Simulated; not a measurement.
# O6Ga2Sc2, a composed functional: a self-consistent calculation at fixed positions

Program: an electronic-structure code (development build), plane waves with its own PAW datasets. The cell is a known structure type with other elements put in, at an estimated volume. It was generated, and needn't be a real material.

## Input

Lengths are in Å, energies in eV and positions fractional. Keys for the starting density, mixing and convergence are left out.

```yaml
crystal:
  lattice:
    - [5.062521, 0.0, 0.0]
    - [-2.531261, 4.384273, 0.0]
    - [-2.531261, 1.461424, 5.424329]
  atoms:
    - { symbol: O, position: [0.96038, 0.75, 0.75] }
    - { symbol: O, position: [0.25, 0.46038, 0.75] }
    - { symbol: O, position: [0.53962, 0.03962, 0.75] }
    - { symbol: O, position: [0.03962, 0.25, 0.25] }
    - { symbol: O, position: [0.75, 0.53962, 0.25] }
    - { symbol: O, position: [0.46038, 0.96038, 0.25] }
    - { symbol: Ga, position: [0.25, 0.75, 0.75] }
    - { symbol: Ga, position: [0.75, 0.25, 0.25] }
    - { symbol: Sc, position: [0.0, 0.0, 0.0] }
    - { symbol: Sc, position: [0.5, 0.5, 0.5] }
kpoints:
  mp_grid: { grid: [3, 3, 2], shift: [0, 0, 0] }
magnetization:
  spin_polarized: false
scf:
  occupations: { method: fermi_dirac }
hamiltonian:
  pseudopotentials: { kind: paw }
  xc:
    exchange: pbe
    correlation: pbe
    exx: [{ coeff: 0.228, omega: 0.576 }, { coeff: 0.038 }]
basis:
  ecutwfc: 420
```

## Result

The hybrid ran on the mesh above. Its free energy and density were then corrected to a 4×4×4 mesh, by adding the change that a PBE run showed between the two meshes.

- Free energy: -15237.5339 eV per cell, -1523.7534 eV per atom (its zero depends on the PAW datasets)
- Valence electrons: 84
- k-points at the start of the run: 8
- Spin: not polarised

Electrons near each atom are the smooth valence density's integral over a sphere (radii in Å: O 0.95, Ga 1.40, Sc 1.40). The spheres may overlap, only waves up to 11 Å⁻¹ are summed, and the values aren't ionic charges.

| Atom | Electrons |
|---|---|
| O 1 | 6.08 |
| O 2 | 6.08 |
| O 3 | 6.08 |
| O 4 | 6.08 |
| O 5 | 6.08 |
| O 6 | 6.08 |
| Ga 7 | 17.55 |
| Ga 8 | 17.55 |
| Sc 9 | 9.42 |
| Sc 10 | 9.42 |

Long-wave Fourier components of the smooth valence density, as its integral over the cell times exp(-iG·r), in electrons:

| h k l | d, Å | Re | Im |
|---|---|---|---|
| 1 0 -1 | 3.860 | -10.6 | 0.00 |
| 1 -1 0 | 3.860 | -10.6 | 0.00 |
| 0 1 1 | 3.860 | -10.6 | 0.00 |
| 1 -1 -2 | 2.982 | 34.8 | 0.00 |
| 1 0 1 | 2.982 | 34.8 | 0.00 |
| 0 1 -1 | 2.982 | 34.8 | 0.00 |
| 0 0 2 | 2.712 | -31.7 | 0.00 |
| 2 -1 -1 | 2.531 | 15.8 | 0.00 |
| 1 1 0 | 2.531 | 15.8 | 0.00 |
| 1 -2 -1 | 2.531 | 15.8 | 0.00 |
| 1 -2 -2 | 2.294 | 17.8 | 0.00 |
| 2 -1 0 | 2.294 | 17.8 | 0.00 |
| 2 -1 -2 | 2.294 | -17.8 | 0.00 |
| 1 -2 0 | 2.294 | -17.8 | 0.00 |

This state isn't known to be the ground state.
